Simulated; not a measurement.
# Rh4As12, PBE: a self-consistent calculation at fixed positions

Program: an electronic-structure code (development build), plane waves with its own PAW datasets. The cell is disordered. It was generated, and needn't be a real material.

## Input

Lengths are in Å, energies in eV and positions fractional. Keys for the starting density, mixing and convergence are left out.

```yaml
crystal:
  lattice:
    - [7.941347, 0.374273, -0.059465]
    - [0.120436, 5.702734, -0.429765]
    - [0.177027, -1.779362, 6.905903]
  atoms:
    - { symbol: Rh, position: [0.822912, 0.784081, 0.105881] }
    - { symbol: Rh, position: [0.153309, 0.581623, 0.203095] }
    - { symbol: Rh, position: [0.258058, 0.620972, 0.823496] }
    - { symbol: Rh, position: [0.162041, 0.146391, 0.849867] }
    - { symbol: As, position: [0.490711, 0.421885, 0.103964] }
    - { symbol: As, position: [0.59114, 0.510151, 0.691894] }
    - { symbol: As, position: [0.042806, 0.140156, 0.291533] }
    - { symbol: As, position: [0.829387, 0.237283, 0.039844] }
    - { symbol: As, position: [0.348772, 0.01904, 0.128868] }
    - { symbol: As, position: [0.913534, 0.436121, 0.742761] }
    - { symbol: As, position: [0.310862, 0.188477, 0.511668] }
    - { symbol: As, position: [0.607313, 0.169672, 0.340441] }
    - { symbol: As, position: [0.025425, 0.750439, 0.583834] }
    - { symbol: As, position: [0.760856, 0.570737, 0.394565] }
    - { symbol: As, position: [0.74736, 0.03583, 0.623992] }
    - { symbol: As, position: [0.443301, 0.739788, 0.464099] }
kpoints:
  mp_grid: { grid: [3, 4, 3], shift: [0.0, 0.0, 0.0] }
magnetization:
  spin_polarized: false
scf:
  occupations: { method: fermi_dirac }
  lower_state_search: "off"
hamiltonian:
  pseudopotentials: { kind: paw }
  xc: pbe
basis:
  ecutwfc: 420
```

## Result

- Free energy: -83878.3055 eV per cell, -5242.3941 eV per atom (its zero depends on the PAW datasets)
- Energy extrapolated to zero smearing: -83878.1134 eV per cell
- Valence electrons: 248
- k-points at the start of the run: 19
- Spin: not polarised

Electrons near each atom are the smooth valence density's integral over a sphere (radii in Å: Rh 1.40, As 1.40). The spheres may overlap, only waves up to 11 Å⁻¹ are summed, and the values aren't ionic charges.

| Atom | Electrons |
|---|---|
| Rh 1 | 15.98 |
| Rh 2 | 15.93 |
| Rh 3 | 15.99 |
| Rh 4 | 16.00 |
| As 5 | 13.90 |
| As 6 | 14.00 |
| As 7 | 13.89 |
| As 8 | 13.92 |
| As 9 | 14.01 |
| As 10 | 14.00 |
| As 11 | 14.01 |
| As 12 | 14.19 |
| As 13 | 13.99 |
| As 14 | 14.18 |
| As 15 | 14.02 |
| As 16 | 13.95 |

Long-wave Fourier components of the smooth valence density, as the integral over the cell of the density times exp(-iG·r), in electrons:

| h k l | d, Å | Re | Im |
|---|---|---|---|
| 1 0 0 | 7.928 | 7.15 | -0.33 |
| 0 0 1 | 6.753 | -9.46 | -11.8 |
| 0 1 0 | 5.403 | -14.2 | -9.67 |
| 1 0 1 | 5.217 | 17.1 | -0.48 |
| 0 1 -1 | 5.094 | 0.01 | 2.24 |
| 1 0 -1 | 5.068 | 8.28 | -21.7 |
| 1 1 0 | 4.628 | 7.43 | -2.89 |
| 1 1 -1 | 4.382 | 0.27 | -8.22 |
| 1 -1 0 | 4.318 | 2.81 | -11.0 |
| 1 -1 1 | 4.195 | -8.61 | 8.65 |
| 2 0 0 | 3.964 | -18.4 | 5.60 |
| 0 1 1 | 3.680 | -7.47 | -24.8 |
| 2 0 1 | 3.463 | -10.9 | 4.23 |
| 1 1 1 | 3.426 | 15.6 | 9.11 |

This state isn't known to be the ground state.
